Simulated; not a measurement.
# Sr2InTaO6, PBE: a self-consistent calculation at fixed positions

Program: an electronic-structure code (development build), plane waves with its own PAW datasets. The cell is strained, with displaced atoms. It was generated, and needn't be a real material. It carries a charge of +2 e.

## Input

Lengths are in Å, energies in eV and positions fractional. Keys for the starting density, mixing and convergence are left out.

```yaml
crystal:
  lattice:
    - [0.014589, 5.674596, -0.157208]
    - [5.827883, 0.014589, 0.055799]
    - [2.881678, 2.956043, -4.171906]
  atoms:
    - { symbol: Sr, position: [0.750628, 0.263031, 0.479955] }
    - { symbol: Sr, position: [0.23735, 0.74305, 0.517783] }
    - { symbol: In, position: [0.002266, 0.989613, 0.006659] }
    - { symbol: Ta, position: [0.507204, 0.507497, 0.989317] }
    - { symbol: O, position: [0.261922, 0.254756, 0.472101] }
    - { symbol: O, position: [0.742534, 0.728853, 0.531995] }
    - { symbol: O, position: [0.280037, 0.21523, 0.009646] }
    - { symbol: O, position: [0.217052, 0.711133, 0.028026] }
    - { symbol: O, position: [0.72736, 0.782498, 0.0039] }
    - { symbol: O, position: [0.758418, 0.287859, 0.003581] }
kpoints:
  mp_grid: { grid: [4, 4, 5], shift: [0.5, 0.0, 0.0] }
magnetization:
  spin_polarized: false
scf:
  occupations: { method: fermi_dirac }
  lower_state_search: "off"
hamiltonian:
  pseudopotentials: { kind: paw }
  xc: pbe
total_charge: 2
basis:
  ecutwfc: 420
```

## Result

- Free energy: -26051.9709 eV per cell, -2605.1971 eV per atom (its zero depends on the PAW datasets)
- Energy extrapolated to zero smearing: -26051.8197 eV per cell
- Valence electrons: 80
- k-points at the start of the run: 40
- Spin: not polarised

Electrons near each atom are the smooth valence density's integral over a sphere (radii in Å: Sr 1.40, In 1.40, Ta 1.40, O 0.95). The spheres may overlap, only waves up to 11 Å⁻¹ are summed, and the values aren't ionic charges.

| Atom | Electrons |
|---|---|
| Sr 1 | 7.92 |
| Sr 2 | 7.92 |
| In 3 | 11.82 |
| Ta 4 | 11.83 |
| O 5 | 5.58 |
| O 6 | 5.68 |
| O 7 | 5.59 |
| O 8 | 5.65 |
| O 9 | 5.61 |
| O 10 | 5.63 |

Long-wave Fourier components of the smooth valence density, as the integral over the cell of the density times exp(-iG·r), in electrons:

| h k l | d, Å | Re | Im |
|---|---|---|---|
| 0 1 0 | 4.800 | -1.43 | 1.09 |
| 1 0 1 | 4.793 | -1.09 | -0.59 |
| 0 1 1 | 4.713 | -0.93 | 0.11 |
| 1 0 0 | 4.553 | 0.25 | 0.46 |
| 0 0 1 | 4.116 | 15.8 | -1.25 |
| 1 1 1 | 4.075 | 15.1 | 0.23 |
| 1 -1 0 | 4.051 | 14.9 | -3.17 |
| 1 -1 1 | 2.966 | 13.5 | 0.44 |
| 1 1 2 | 2.934 | 13.7 | 0.11 |
| 0 2 1 | 2.913 | 15.1 | 1.98 |
| 1 1 0 | 2.859 | 12.7 | 0.42 |
| 2 0 1 | 2.834 | 13.8 | -0.04 |
| 1 -1 -1 | 2.814 | 12.6 | -1.19 |
| 1 0 2 | 2.525 | 0.57 | -1.05 |

This state isn't known to be the ground state.
